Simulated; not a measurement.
# PtAl2, PBE: a self-consistent calculation at fixed positions

Program: an electronic-structure code (development build), plane waves with its own PAW datasets. The cell is a slab in vacuum. It was generated, and needn't be a real material.

## Input

Lengths are in Å, energies in eV and positions fractional. Keys for the starting density, mixing and convergence are left out.

```yaml
crystal:
  lattice:
    - [4.188883, 0.0, 0.0]
    - [2.064525, -3.629385, 0.0]
    - [0.0, 0.0, 12.801314]
  atoms:
    - { symbol: Pt, position: [0.173331, 0.125746, 0.123929] }
    - { symbol: Al, position: [0.49806, 0.473988, 0.207302] }
    - { symbol: Al, position: [0.801132, 0.840999, 0.071668] }
kpoints:
  mp_grid: { grid: [5, 5, 1], shift: [0.5, 0.0, 0.0] }
magnetization:
  spin_polarized: false
scf:
  occupations: { method: fermi_dirac }
  lower_state_search: "off"
hamiltonian:
  pseudopotentials: { kind: paw }
  xc: pbe
basis:
  ecutwfc: 420
```

## Result

- Free energy: -13598.2587 eV per cell, -4532.7529 eV per atom (its zero depends on the PAW datasets)
- Energy extrapolated to zero smearing: -13598.2244 eV per cell
- Valence electrons: 24
- k-points at the start of the run: 13
- Spin: not polarised

Electrons near each atom are the smooth valence density's integral over a sphere (radii in Å: Pt 1.40, Al 1.40). The spheres may overlap, only waves up to 11 Å⁻¹ are summed, and the values aren't ionic charges.

| Atom | Electrons |
|---|---|
| Pt 1 | 17.12 |
| Al 2 | 1.91 |
| Al 3 | 2.16 |

Long-wave Fourier components of the smooth valence density, as its integral over the cell times exp(-iG·r), in electrons:

| h k l | d, Å | Re | Im |
|---|---|---|---|
| 0 0 1 | 12.801 | 15.6 | -16.1 |
| 0 0 2 | 6.401 | -0.27 | -18.8 |
| 0 0 3 | 4.267 | -10.4 | -10.4 |
| 1 0 0 | 3.641 | 5.28 | -10.5 |
| 0 1 0 | 3.629 | 8.61 | -8.45 |
| 1 1 0 | 3.615 | -3.53 | -11.3 |
| 1 0 1 | 3.502 | -3.35 | -10.6 |
| 1 0 -1 | 3.502 | 11.4 | -3.78 |
| 0 1 1 | 3.492 | 0.36 | -11.3 |
| 0 1 -1 | 3.492 | 12.3 | -0.09 |
| 1 1 1 | 3.479 | -10.6 | -5.64 |
| 1 1 -1 | 3.479 | 5.02 | -9.96 |
| 0 0 4 | 3.200 | -11.4 | -0.35 |
| 1 0 2 | 3.165 | -9.02 | -4.90 |

This state isn't known to be the ground state.
